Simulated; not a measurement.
# Te2Li2Be2, a composed functional: a self-consistent calculation at fixed positions

Program: an electronic-structure code (development build), plane waves with its own PAW datasets. The cell is a known structure type with other elements put in, then strained and with its atoms displaced. It was generated, and needn't be a real material.

## Input

Lengths are in Å, energies in eV and positions fractional. Keys for the starting density, mixing and convergence are left out.

```yaml
crystal:
  lattice:
    - [4.074062, -0.006721, -0.018855]
    - [-0.006721, 4.082265, 0.013308]
    - [-0.031277, 0.022076, 6.617658]
  atoms:
    - { symbol: Te, position: [0.999364, 0.488154, 0.782065] }
    - { symbol: Te, position: [0.500466, 0.994898, 0.222215] }
    - { symbol: Li, position: [0.991897, 0.510311, 0.349431] }
    - { symbol: Li, position: [0.492246, 0.990088, 0.642923] }
    - { symbol: Be, position: [0.000845, 0.009356, 0.999886] }
    - { symbol: Be, position: [0.495527, 0.502935, 0.001961] }
kpoints:
  mp_grid: { grid: [5, 5, 3], shift: [0.5, 0.5, 0.5] }
magnetization:
  spin_polarized: false
scf:
  occupations: { method: fermi_dirac, width: 0.0202 }
  lower_state_search: "off"
hamiltonian:
  pseudopotentials: { kind: paw }
  xc: { exchange: rpw86, correlation: pbe }
basis:
  ecutwfc: 420
```

## Result

- Free energy: -14663.9374 eV per cell, -2443.9896 eV per atom (its zero depends on the PAW datasets)
- Energy extrapolated to zero smearing: -14663.9366 eV per cell
- Valence electrons: 42
- k-points at the start of the run: 38
- Spin: not polarised

Electrons near each atom are the smooth valence density's integral over a sphere (radii in Å: Te 1.40, Li 1.40, Be 1.31). The spheres may overlap, only waves up to 11 Å⁻¹ are summed, and the values aren't ionic charges.

| Atom | Electrons |
|---|---|
| Te 1 | 14.25 |
| Te 2 | 14.25 |
| Li 3 | 2.58 |
| Li 4 | 2.58 |
| Be 5 | 1.85 |
| Be 6 | 1.85 |

Long-wave Fourier components of the smooth valence density, as its integral over the cell times exp(-iG·r), in electrons:

| h k l | d, Å | Re | Im |
|---|---|---|---|
| 0 0 1 | 6.617 | 5.23 | -0.17 |
| 0 1 0 | 4.082 | 0.02 | -0.26 |
| 1 0 0 | 4.074 | 0.00 | 0.05 |
| 0 1 1 | 3.485 | 0.76 | -17.8 |
| 1 0 -1 | 3.484 | 0.21 | -17.6 |
| 0 1 -1 | 3.464 | -1.46 | 17.2 |
| 1 0 1 | 3.455 | 0.51 | 17.5 |
| 0 0 2 | 3.309 | -18.5 | 0.45 |
| 1 -1 0 | 2.888 | -20.7 | 0.84 |
| 1 1 0 | 2.879 | -20.7 | -1.19 |
| 1 -1 -1 | 2.658 | 0.11 | 0.22 |
| 1 1 -1 | 2.642 | -0.94 | -0.21 |
| 1 1 1 | 2.638 | 0.20 | 0.02 |
| 1 -1 1 | 2.636 | -0.84 | 0.40 |

This state isn't known to be the ground state.
